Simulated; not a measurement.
# Pr2Si4Au4, PBE: a self-consistent calculation at fixed positions

Program: an electronic-structure code (development build), plane waves with its own PAW datasets. The cell matches entry 1510459 of the Crystallography Open Database, at 1.008 times its volume per atom.

## Input

Lengths are in Å, energies in eV and positions fractional. Keys for the starting density, mixing and convergence are left out.

```yaml
crystal:
  lattice:
    - [-4.31405398, 4.31405398, 10.21617709]
    - [2.15702699, -2.15702699, 5.10808855]
    - [2.15702699, 2.15702699, -5.10808855]
  atoms:
    - { symbol: Pr, position: [0.0, 0.0, 0.0], spin: 2.0 }
    - { symbol: Pr, position: [0.5, 0.0, 0.0], spin: -2.0 }
    - { symbol: Si, position: [0.195, 0.39, 0.0], spin: 0.0 }
    - { symbol: Si, position: [0.695, 0.39, 0.0], spin: 0.0 }
    - { symbol: Si, position: [0.305, 0.61, 0.0], spin: 0.0 }
    - { symbol: Si, position: [0.805, 0.61, 0.0], spin: 0.0 }
    - { symbol: Au, position: [0.375, 0.25, 0.5], spin: 0.0 }
    - { symbol: Au, position: [0.875, 0.25, 0.5], spin: 0.0 }
    - { symbol: Au, position: [0.125, 0.75, 0.5], spin: 0.0 }
    - { symbol: Au, position: [0.625, 0.75, 0.5], spin: 0.0 }
kpoints:
  mp_grid: { grid: [3, 5, 6], shift: [0.5, 0.0, 0.0] }
magnetization:
  spin_polarized: true
scf:
  occupations: { method: fermi_dirac }
hamiltonian:
  pseudopotentials: { kind: paw }
  xc: pbe
basis:
  ecutwfc: 420
```

## Result

- Free energy: -69015.8651 eV per cell, -6901.5865 eV per atom (its zero depends on the PAW datasets)
- Energy extrapolated to zero smearing: -69015.6616 eV per cell
- Valence electrons: 118
- k-points at the start of the run: 46
- Spin: collinear
- Total spin moment of the cell: about 0.0 μB

Electrons near each atom are the smooth valence density's integral over a sphere (radii in Å: Pr 1.40, Si 1.40, Au 1.40). The spheres may overlap, only waves up to 11 Å⁻¹ are summed, and the values aren't ionic charges. The spin moments are the program's own, from other spheres that don't overlap.

| Atom | Electrons | Spin moment, μB |
|---|---|---|
| Pr 1 | 10.42 | 2.13 |
| Pr 2 | 10.42 | -2.13 |
| Si 3 | 3.60 | 0.00 |
| Si 4 | 3.60 | 0.00 |
| Si 5 | 3.60 | 0.00 |
| Si 6 | 3.60 | 0.00 |
| Au 7 | 18.00 | 0.00 |
| Au 8 | 18.00 | 0.00 |
| Au 9 | 18.00 | 0.00 |
| Au 10 | 18.00 | 0.00 |

Long-wave Fourier components of the smooth valence density, as its integral over the cell times exp(-iG·r), in electrons:

| h k l | d, Å | Re | Im |
|---|---|---|---|
| 2 1 -1 | 5.108 | -42.7 | 0.00 |
| 0 1 -1 | 3.974 | 9.49 | 0.00 |
| 0 1 0 | 3.974 | 9.48 | 0.00 |
| 2 0 -1 | 3.974 | 9.48 | 0.00 |
| 2 0 0 | 3.974 | 9.48 | 0.00 |
| 0 0 1 | 3.050 | -31.7 | 0.00 |
| 2 -1 0 | 3.050 | -31.7 | 0.00 |
| 2 2 -2 | 2.673 | 10.6 | 0.00 |
| 2 2 -1 | 2.673 | 10.6 | 0.00 |
| 4 1 -2 | 2.673 | 10.6 | 0.00 |
| 4 1 -1 | 2.673 | 10.6 | 0.00 |
| 0 2 -1 | 2.619 | 50.4 | 0.00 |
| 2 1 -2 | 2.619 | 50.4 | 0.00 |
| 2 1 0 | 2.619 | 50.4 | 0.00 |

This state isn't known to be the ground state. An open f shell has many self-consistent states, and a run often ends in a higher one.
